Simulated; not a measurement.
# Sb4Se6, a composed functional: a self-consistent calculation at fixed positions

Program: an electronic-structure code (development build), plane waves with its own PAW datasets. The cell is a known structure type with other elements put in, at an estimated volume. It was generated, and needn't be a real material.

## Input

Lengths are in Å, energies in eV and positions fractional. Keys for the starting density, mixing and convergence are left out.

```yaml
crystal:
  lattice:
    - [0.0, 3.901685, 0.0]
    - [6.992697, -1.950842, 0.0]
    - [0.848768, 0.0, -9.70146]
  atoms:
    - { symbol: Sb, position: [0.205, 0.41, 0.855] }
    - { symbol: Sb, position: [0.795, 0.59, 0.145] }
    - { symbol: Sb, position: [0.615, 0.23, 0.555] }
    - { symbol: Sb, position: [0.385, 0.77, 0.445] }
    - { symbol: Se, position: [0.032, 0.064, 0.718] }
    - { symbol: Se, position: [0.968, 0.936, 0.282] }
    - { symbol: Se, position: [0.78, 0.56, 0.663] }
    - { symbol: Se, position: [0.22, 0.44, 0.337] }
    - { symbol: Se, position: [0.375, 0.75, 0.966] }
    - { symbol: Se, position: [0.625, 0.25, 0.034] }
kpoints:
  mp_grid: { grid: [3, 2, 1], shift: [0, 0, 0] }
magnetization:
  spin_polarized: false
scf:
  occupations: { method: fermi_dirac }
hamiltonian:
  pseudopotentials: { kind: paw }
  xc:
    exchange: hjs_pbesol
    correlation: pbesol
    exx: { coeff: 0.225, omega: 0.191 }
basis:
  ecutwfc: 420
```

## Result

The hybrid ran on the mesh above. Its free energy and density were then corrected to a 5×3×2 mesh, by adding the change that a PBEsol run showed between the two meshes.

- Free energy: -58345.5533 eV per cell, -5834.5553 eV per atom (its zero depends on the PAW datasets)
- Valence electrons: 156
- k-points at the start of the run: 4
- Spin: not polarised

Electrons near each atom are the smooth valence density's integral over a sphere (radii in Å: Sb 1.40, Se 1.40). The spheres may overlap, only waves up to 11 Å⁻¹ are summed, and the values aren't ionic charges.

| Atom | Electrons |
|---|---|
| Sb 1 | 12.96 |
| Sb 2 | 12.96 |
| Sb 3 | 12.95 |
| Sb 4 | 12.95 |
| Se 5 | 14.94 |
| Se 6 | 14.94 |
| Se 7 | 15.01 |
| Se 8 | 15.01 |
| Se 9 | 14.95 |
| Se 10 | 14.95 |

Long-wave Fourier components of the smooth valence density, as its integral over the cell times exp(-iG·r), in electrons:

| h k l | d, Å | Re | Im |
|---|---|---|---|
| 0 0 1 | 9.701 | -1.25 | 0.00 |
| 0 1 0 | 6.966 | -19.2 | 0.00 |
| 0 1 1 | 5.908 | 7.57 | 0.00 |
| 0 1 -1 | 5.438 | -21.8 | 0.00 |
| 0 0 2 | 4.851 | -0.43 | 0.00 |
| 0 1 2 | 4.154 | -12.6 | 0.00 |
| 0 1 -2 | 3.827 | 4.33 | 0.00 |
| 1 0 0 | 3.757 | 1.64 | 0.00 |
| 1 -1 0 | 3.757 | 1.64 | 0.00 |
| 1 0 1 | 3.532 | -7.24 | 0.00 |
| 1 -1 -1 | 3.532 | -7.24 | 0.00 |
| 0 2 0 | 3.483 | -0.65 | 0.00 |
| 1 0 -1 | 3.476 | -5.01 | 0.00 |
| 1 -1 1 | 3.476 | -5.01 | 0.00 |

This state isn't known to be the ground state.
